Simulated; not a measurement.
# Yb2Cd4Si4, PBE: a self-consistent calculation at fixed positions

Program: an electronic-structure code (development build), plane waves with its own PAW datasets. The cell is a known structure type with other elements put in, at an estimated volume. It was generated, and needn't be a real material.

## Input

Lengths are in Å, energies in eV and positions fractional. Keys for the starting density, mixing and convergence are left out.

```yaml
crystal:
  lattice:
    - [4.27270505, 4.27270505, 0.0]
    - [6.40905758, 2.13635253, -5.61953599]
    - [2.13635253, 6.40905758, -5.61953599]
  atoms:
    - { symbol: Yb, position: [0.0, 0.0, 0.0] }
    - { symbol: Yb, position: [0.5, 0.5, 0.5] }
    - { symbol: Cd, position: [0.25, 0.0, 0.5] }
    - { symbol: Cd, position: [0.75, 0.5, 0.0] }
    - { symbol: Cd, position: [0.25, 0.5, 0.0] }
    - { symbol: Cd, position: [0.75, 0.0, 0.5] }
    - { symbol: Si, position: [0.25, 0.125, 0.125] }
    - { symbol: Si, position: [0.75, 0.625, 0.625] }
    - { symbol: Si, position: [0.25, 0.375, 0.375] }
    - { symbol: Si, position: [0.75, 0.875, 0.875] }
kpoints:
  mp_grid: { grid: [5, 4, 4], shift: [0.5, 0.0, 0.0] }
magnetization:
  spin_polarized: true
scf:
  occupations: { method: fermi_dirac }
hamiltonian:
  pseudopotentials: { kind: paw }
  xc: pbe
basis:
  ecutwfc: 420
```

## Result

- Free energy: -63150.6236 eV per cell, -6315.0624 eV per atom (its zero depends on the PAW datasets)
- Energy extrapolated to zero smearing: -63150.5234 eV per cell
- Valence electrons: 144
- k-points at the start of the run: 27
- Spin: collinear, with every site's spin moment under 0.01 μB

Electrons near each atom are the smooth valence density's integral over a sphere (radii in Å: Yb 1.40, Cd 1.40, Si 1.40). The spheres may overlap, only waves up to 11 Å⁻¹ are summed, and the values aren't ionic charges.

| Atom | Electrons |
|---|---|
| Yb 1 | 21.96 |
| Yb 2 | 21.96 |
| Cd 3 | 19.06 |
| Cd 4 | 19.06 |
| Cd 5 | 19.06 |
| Cd 6 | 19.06 |
| Si 7 | 3.38 |
| Si 8 | 3.38 |
| Si 9 | 3.38 |
| Si 10 | 3.38 |

Long-wave Fourier components of the smooth valence density, as its integral over the cell times exp(-iG·r), in electrons:

| h k l | d, Å | Re | Im |
|---|---|---|---|
| 0 1 1 | 5.620 | -28.2 | 0.00 |
| 1 0 1 | 3.994 | 32.1 | 0.00 |
| 1 1 2 | 3.994 | 32.1 | 0.00 |
| 1 2 1 | 3.994 | 32.1 | 0.00 |
| 1 1 0 | 3.994 | 32.1 | 0.00 |
| 0 1 -1 | 3.021 | -16.8 | 0.00 |
| 2 2 2 | 3.021 | -16.8 | 0.00 |
| 1 2 3 | 2.817 | 34.2 | 0.00 |
| 1 3 2 | 2.817 | 34.2 | 0.00 |
| 1 0 -1 | 2.817 | 34.2 | 0.00 |
| 1 -1 0 | 2.817 | 34.2 | 0.00 |
| 0 2 2 | 2.810 | 79.3 | 0.00 |
| 0 0 2 | 2.661 | 79.6 | 0.00 |
| 0 2 0 | 2.661 | 79.6 | 0.00 |

This state isn't known to be the ground state.
